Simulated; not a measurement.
# Al2CoLi, PBE: a self-consistent calculation at fixed positions

Program: an electronic-structure code (development build), plane waves with its own PAW datasets. The cell is a known structure type with other elements put in, then strained and with its atoms displaced. It was generated, and needn't be a real material.

## Input

Lengths are in Å, energies in eV and positions fractional. Keys for the starting density, mixing and convergence are left out.

```yaml
crystal:
  lattice:
    - [-0.137445, 2.91909, 2.905202]
    - [2.856394, -0.116283, 2.884041]
    - [2.809015, 2.850549, -0.068904]
  atoms:
    - { symbol: Al, position: [0.287439, 0.21002, 0.29092] }
    - { symbol: Al, position: [0.751697, 0.803846, 0.718757] }
    - { symbol: Co, position: [0.006579, 0.969666, 0.021945] }
    - { symbol: Li, position: [0.493131, 0.453793, 0.522225] }
kpoints:
  mp_grid: { grid: [5, 5, 5], shift: [0.5, 0.5, 0.0] }
magnetization:
  spin_polarized: false
scf:
  occupations: { method: fermi_dirac }
  lower_state_search: "off"
hamiltonian:
  pseudopotentials: { kind: paw }
  xc: pbe
basis:
  ecutwfc: 420
```

## Result

- Free energy: -6406.7321 eV per cell, -1601.6830 eV per atom (its zero depends on the PAW datasets)
- Energy extrapolated to zero smearing: -6406.6998 eV per cell
- Valence electrons: 26
- k-points at the start of the run: 63
- Spin: not polarised

Electrons near each atom are the smooth valence density's integral over a sphere (radii in Å: Al 1.40, Co 1.39, Li 1.40). The spheres may overlap, only waves up to 11 Å⁻¹ are summed, and the values aren't ionic charges.

| Atom | Electrons |
|---|---|
| Al 1 | 2.41 |
| Al 2 | 2.42 |
| Co 3 | 16.97 |
| Li 4 | 3.41 |

Long-wave Fourier components of the smooth valence density, as its integral over the cell times exp(-iG·r), in electrons:

| h k l | d, Å | Re | Im |
|---|---|---|---|
| 1 0 0 | 3.463 | 11.3 | -0.62 |
| 0 1 0 | 3.429 | 11.8 | 1.95 |
| 0 0 1 | 3.356 | 10.8 | -1.56 |
| 1 1 1 | 3.252 | 11.3 | -0.24 |
| 1 0 1 | 2.938 | 13.3 | -2.28 |
| 1 1 0 | 2.928 | 13.2 | 2.69 |
| 0 1 1 | 2.896 | 13.4 | 1.02 |
| 1 -1 0 | 2.131 | 11.1 | -2.66 |
| 0 1 -1 | 2.092 | 10.5 | 3.81 |
| 1 0 -1 | 2.092 | 11.1 | 1.24 |
| 2 1 1 | 2.056 | 10.9 | 0.13 |
| 1 2 1 | 2.027 | 10.5 | 2.65 |
| 1 1 2 | 2.000 | 10.6 | -1.06 |
| 1 -1 1 | 1.804 | 6.94 | -2.60 |

This state isn't known to be the ground state.
